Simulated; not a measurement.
# Sc3OsP4, PBE with spin-orbit coupling: a self-consistent calculation at fixed positions

Program: an electronic-structure code (development build), plane waves with its own PAW datasets. The cell is a known structure type with other elements put in, at an estimated volume. It was generated, and needn't be a real material.

## Input

Lengths are in Å, energies in eV and positions fractional. Keys for the starting density, mixing and convergence are left out.

```yaml
crystal:
  lattice:
    - [0.0, 4.976334, 0.0]
    - [3.696201, 0.0, 0.0]
    - [1.8481, 2.488167, -6.863928]
  atoms:
    - { symbol: Sc, position: [0.5, 0.0, 0.0] }
    - { symbol: Sc, position: [0.19096, 0.19096, 0.61808] }
    - { symbol: Sc, position: [0.80904, 0.80904, 0.38192] }
    - { symbol: Os, position: [0.0, 0.5, 0.0] }
    - { symbol: P, position: [0.53279, 0.37139, 0.25722] }
    - { symbol: P, position: [0.20999, 0.37139, 0.25722] }
    - { symbol: P, position: [0.46721, 0.62861, 0.74278] }
    - { symbol: P, position: [0.79001, 0.62861, 0.74278] }
kpoints:
  mp_grid: { grid: [4, 5, 3], shift: [0.5, 0.0, 0.0] }
magnetization:
  noncollinear: true
  spin_orbit: true
scf:
  occupations: { method: fermi_dirac }
hamiltonian:
  pseudopotentials: { kind: paw_fr }
  xc: pbe
basis:
  ecutwfc: 420
```

## Result

- Free energy: -20841.3202 eV per cell, -2605.1650 eV per atom (its zero depends on the PAW datasets)
- Energy extrapolated to zero smearing: -20841.2313 eV per cell
- Valence electrons: 69
- k-points at the start of the run: 30
- Spin: spinor wavefunctions, with every site's spin moment under 0.01 μB

Electrons near each atom are the smooth valence density's integral over a sphere (radii in Å: Sc 1.40, Os 1.40, P 1.39). The spheres may overlap, only waves up to 11 Å⁻¹ are summed, and the values aren't ionic charges.

| Atom | Electrons |
|---|---|
| Sc 1 | 9.81 |
| Sc 2 | 9.79 |
| Sc 3 | 9.79 |
| Os 4 | 14.93 |
| P 5 | 5.91 |
| P 6 | 5.91 |
| P 7 | 5.91 |
| P 8 | 5.91 |

Long-wave Fourier components of the smooth valence density, as its integral over the cell times exp(-iG·r), in electrons:

| h k l | d, Å | Re | Im |
|---|---|---|---|
| 0 0 1 | 6.864 | 8.92 | 0.00 |
| 1 0 0 | 4.678 | 5.41 | 0.00 |
| 1 0 1 | 4.678 | 5.41 | 0.00 |
| 0 1 0 | 3.569 | -4.82 | 0.00 |
| 0 1 1 | 3.569 | -4.82 | 0.00 |
| 0 0 2 | 3.432 | 9.30 | 0.00 |
| 1 0 2 | 3.368 | -5.53 | 0.00 |
| 1 0 -1 | 3.368 | -5.53 | 0.00 |
| 1 1 1 | 2.967 | 1.31 | 0.00 |
| 1 -1 0 | 2.967 | 1.31 | 0.00 |
| 0 1 2 | 2.875 | -8.42 | 0.00 |
| 0 1 -1 | 2.875 | -8.42 | 0.00 |
| 1 1 0 | 2.724 | -22.7 | 0.00 |
| 1 1 2 | 2.724 | -22.7 | 0.00 |

This state isn't known to be the ground state.
